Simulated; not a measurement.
# Bi4Br4S4, PBEsol: a self-consistent calculation at fixed positions

Program: an electronic-structure code (development build), plane waves with its own PAW datasets. The cell is a known structure type with other elements put in, at an estimated volume, with no exact symmetry. It was generated, and needn't be a real material.

## Input

Lengths are in Å, energies in eV and positions fractional. Keys for the starting density, mixing and convergence are left out.

```yaml
crystal:
  lattice:
    - [8.54354602, -0.01360877, -0.0817034]
    - [-0.00660376, 4.05586928, 0.02203692]
    - [-0.09934087, 0.05521115, 10.46867945]
  atoms:
    - { symbol: Bi, position: [0.864231, 0.27845, 0.371107] }
    - { symbol: Bi, position: [0.62214, 0.74965, 0.8687] }
    - { symbol: Bi, position: [0.371355, 0.218558, 0.127723] }
    - { symbol: Bi, position: [0.124389, 0.739136, 0.63228] }
    - { symbol: Br, position: [0.00107, 0.766275, 0.178378] }
    - { symbol: Br, position: [0.484512, 0.267733, 0.663422] }
    - { symbol: Br, position: [0.497167, 0.724471, 0.331791] }
    - { symbol: Br, position: [0.981717, 0.193319, 0.833662] }
    - { symbol: S, position: [0.168614, 0.256102, 0.454315] }
    - { symbol: S, position: [0.351957, 0.773513, 0.940745] }
    - { symbol: S, position: [0.669934, 0.249635, 0.043008] }
    - { symbol: S, position: [0.821416, 0.768731, 0.555192] }
kpoints:
  mp_grid: { grid: [2, 5, 2], shift: [0.0, 0.0, 0.5] }
magnetization:
  spin_polarized: false
scf:
  occupations: { method: fermi_dirac }
  lower_state_search: "off"
hamiltonian:
  pseudopotentials: { kind: paw }
  xc: pbesol
basis:
  ecutwfc: 420
```

## Result

- Free energy: -63459.2585 eV per cell, -5288.2715 eV per atom (its zero depends on the PAW datasets)
- Energy extrapolated to zero smearing: -63459.2584 eV per cell
- Valence electrons: 112
- k-points at the start of the run: 10
- Spin: not polarised

Electrons near each atom are the smooth valence density's integral over a sphere (radii in Å: Bi 1.40, Br 1.40, S 1.32). The spheres may overlap, only waves up to 11 Å⁻¹ are summed, and the values aren't ionic charges.

| Atom | Electrons |
|---|---|
| Bi 1 | 12.56 |
| Bi 2 | 12.68 |
| Bi 3 | 12.56 |
| Bi 4 | 12.57 |
| Br 5 | 5.98 |
| Br 6 | 5.97 |
| Br 7 | 5.96 |
| Br 8 | 5.98 |
| S 9 | 5.15 |
| S 10 | 5.28 |
| S 11 | 5.17 |
| S 12 | 5.14 |

Long-wave Fourier components of the smooth valence density, as its integral over the cell times exp(-iG·r), in electrons:

| h k l | d, Å | Re | Im |
|---|---|---|---|
| 0 0 1 | 10.467 | -0.36 | 0.99 |
| 1 0 0 | 8.542 | -1.40 | 0.81 |
| 1 0 -1 | 6.681 | -22.5 | 0.51 |
| 1 0 1 | 6.557 | -22.2 | -0.18 |
| 0 0 2 | 5.233 | 0.70 | 0.63 |
| 1 0 -2 | 4.501 | 21.7 | 1.48 |
| 1 0 2 | 4.425 | -24.0 | -0.50 |
| 2 0 0 | 4.271 | 8.86 | 2.08 |
| 0 1 0 | 4.056 | 1.13 | 0.50 |
| 2 0 -1 | 3.981 | -21.7 | -0.53 |
| 2 0 1 | 3.929 | 24.8 | 1.74 |
| 0 1 1 | 3.795 | -13.8 | 0.75 |
| 0 1 -1 | 3.768 | 22.8 | -0.84 |
| 1 -1 0 | 3.668 | -0.38 | -1.70 |

This state isn't known to be the ground state.
